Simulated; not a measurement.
# Cl2LuRb, a composed functional: a self-consistent calculation at fixed positions

Program: an electronic-structure code (development build), plane waves with its own PAW datasets. The cell is a known structure type with other elements put in, then strained and with its atoms displaced. It was generated, and needn't be a real material.

## Input

Lengths are in Å, energies in eV and positions fractional. Keys for the starting density, mixing and convergence are left out.

```yaml
crystal:
  lattice:
    - [3.956521, -0.024774, -0.059486]
    - [-1.999715, 3.491531, 0.042261]
    - [-2.096913, 1.199195, 7.571603]
  atoms:
    - { symbol: Cl, position: [0.232154, 0.789801, 0.672086] }
    - { symbol: Cl, position: [0.76046, 0.207198, 0.337308] }
    - { symbol: Lu, position: [0.506578, 0.503433, 0.500428] }
    - { symbol: Rb, position: [0.01701, 0.014584, 0.003488] }
kpoints:
  mp_grid: { grid: [5, 5, 3], shift: [0.5, 0.5, 0.0] }
magnetization:
  spin_polarized: false
scf:
  occupations: { method: gaussian, width: 0.1565 }
  lower_state_search: "off"
hamiltonian:
  pseudopotentials: { kind: paw }
  xc: { exchange: r2scan, correlation: pbe }
basis:
  ecutwfc: 500
```

## Result

- Free energy: -20191.7111 eV per cell, -5047.9278 eV per atom (its zero depends on the PAW datasets)
- Energy extrapolated to zero smearing: -20191.7016 eV per cell
- Valence electrons: 48
- k-points at the start of the run: 38
- Spin: not polarised

Electrons near each atom are the smooth valence density's integral over a sphere (radii in Å: Cl 1.28, Lu 1.40, Rb 1.40). The spheres may overlap, only waves up to 11 Å⁻¹ are summed, and the values aren't ionic charges.

| Atom | Electrons |
|---|---|
| Cl 1 | 6.38 |
| Cl 2 | 6.39 |
| Lu 3 | 23.04 |
| Rb 4 | 7.50 |

Long-wave Fourier components of the smooth valence density, as its integral over the cell times exp(-iG·r), in electrons:

| h k l | d, Å | Re | Im |
|---|---|---|---|
| 0 0 1 | 7.535 | -21.7 | 0.07 |
| 0 0 2 | 3.768 | 19.9 | -0.07 |
| 0 1 0 | 3.435 | -11.6 | -0.01 |
| 1 -1 -1 | 3.432 | -12.4 | 0.42 |
| 1 0 0 | 3.371 | -13.0 | 0.26 |
| 0 1 1 | 3.331 | 15.2 | -0.81 |
| 1 0 -1 | 3.294 | 15.6 | -1.50 |
| 1 -1 0 | 3.279 | 15.3 | -0.52 |
| 1 -1 -2 | 2.988 | 26.7 | 0.25 |
| 0 1 -1 | 2.953 | 26.0 | -0.42 |
| 1 0 1 | 2.898 | 26.2 | -1.29 |
| 0 1 2 | 2.766 | -8.29 | -0.27 |
| 1 0 -2 | 2.757 | -7.58 | 0.78 |
| 1 -1 1 | 2.708 | -7.95 | 0.17 |

This state isn't known to be the ground state.
